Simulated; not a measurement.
# Se4In2Zn, LC-ωPBE: a self-consistent calculation at fixed positions

Program: an electronic-structure code (development build), plane waves with its own PAW datasets. The cell is strained, with displaced atoms. It was generated, and needn't be a real material.

## Input

Lengths are in Å, energies in eV and positions fractional. Keys for the starting density, mixing and convergence are left out.

```yaml
crystal:
  lattice:
    - [-0.010388, 5.606872, -0.001624]
    - [5.593208, -0.010388, 0.005753]
    - [2.785658, 2.799865, -5.612165]
  atoms:
    - { symbol: Se, position: [0.323965, 0.373403, 0.761609] }
    - { symbol: Se, position: [0.617793, 0.091271, 0.243482] }
    - { symbol: Se, position: [0.906203, 0.859946, 0.732851] }
    - { symbol: Se, position: [0.122573, 0.649932, 0.232197] }
    - { symbol: In, position: [0.741693, 0.23566, 0.511307] }
    - { symbol: Zn, position: [0.017468, 0.990919, 0.987429] }
    - { symbol: In, position: [0.490567, 0.497546, 0.010013] }
kpoints:
  mp_grid: { grid: [2, 2, 2], shift: [0, 0, 0] }
magnetization:
  spin_polarized: false
scf:
  occupations: { method: fermi_dirac }
hamiltonian:
  pseudopotentials: { kind: paw }
  xc: lc_wpbe
basis:
  ecutwfc: 420
```

## Result

The hybrid ran on the mesh above. Its free energy and density were then corrected to a 4×4×3 mesh, by adding the change that a PBE run showed between the two meshes.

- Free energy: -36395.7826 eV per cell, -5199.3975 eV per atom (its zero depends on the PAW datasets)
- Valence electrons: 102
- k-points at the start of the run: 8
- Spin: not polarised

Electrons near each atom are the smooth valence density's integral over a sphere (radii in Å: Se 1.40, In 1.40, Zn 1.40). The spheres may overlap, only waves up to 11 Å⁻¹ are summed, and the values aren't ionic charges.

| Atom | Electrons |
|---|---|
| Se 1 | 15.21 |
| Se 2 | 15.17 |
| Se 3 | 15.19 |
| Se 4 | 15.31 |
| In 5 | 11.50 |
| Zn 6 | 11.67 |
| In 7 | 11.63 |

Long-wave Fourier components of the smooth valence density, as the integral over the cell of the density times exp(-iG·r), in electrons:

| h k l | d, Å | Re | Im |
|---|---|---|---|
| 0 0 1 | 5.614 | 12.2 | 0.88 |
| 1 0 1 | 5.017 | 3.25 | -7.32 |
| 1 0 0 | 5.015 | 4.43 | 3.49 |
| 0 1 0 | 5.011 | 3.55 | -5.30 |
| 0 1 1 | 5.002 | 0.53 | 6.71 |
| 1 -1 0 | 3.967 | 8.49 | -0.66 |
| 1 1 1 | 3.953 | 9.26 | -0.29 |
| 1 -1 1 | 3.243 | 22.3 | 43.1 |
| 1 -1 -1 | 3.237 | 22.6 | -45.0 |
| 1 1 0 | 3.233 | 20.8 | 45.9 |
| 1 1 2 | 3.230 | 32.8 | -44.3 |
| 1 0 2 | 3.114 | -0.48 | 8.56 |
| 0 1 -1 | 3.114 | -4.40 | 9.50 |
| 1 0 -1 | 3.112 | -2.63 | -16.5 |

This state isn't known to be the ground state.
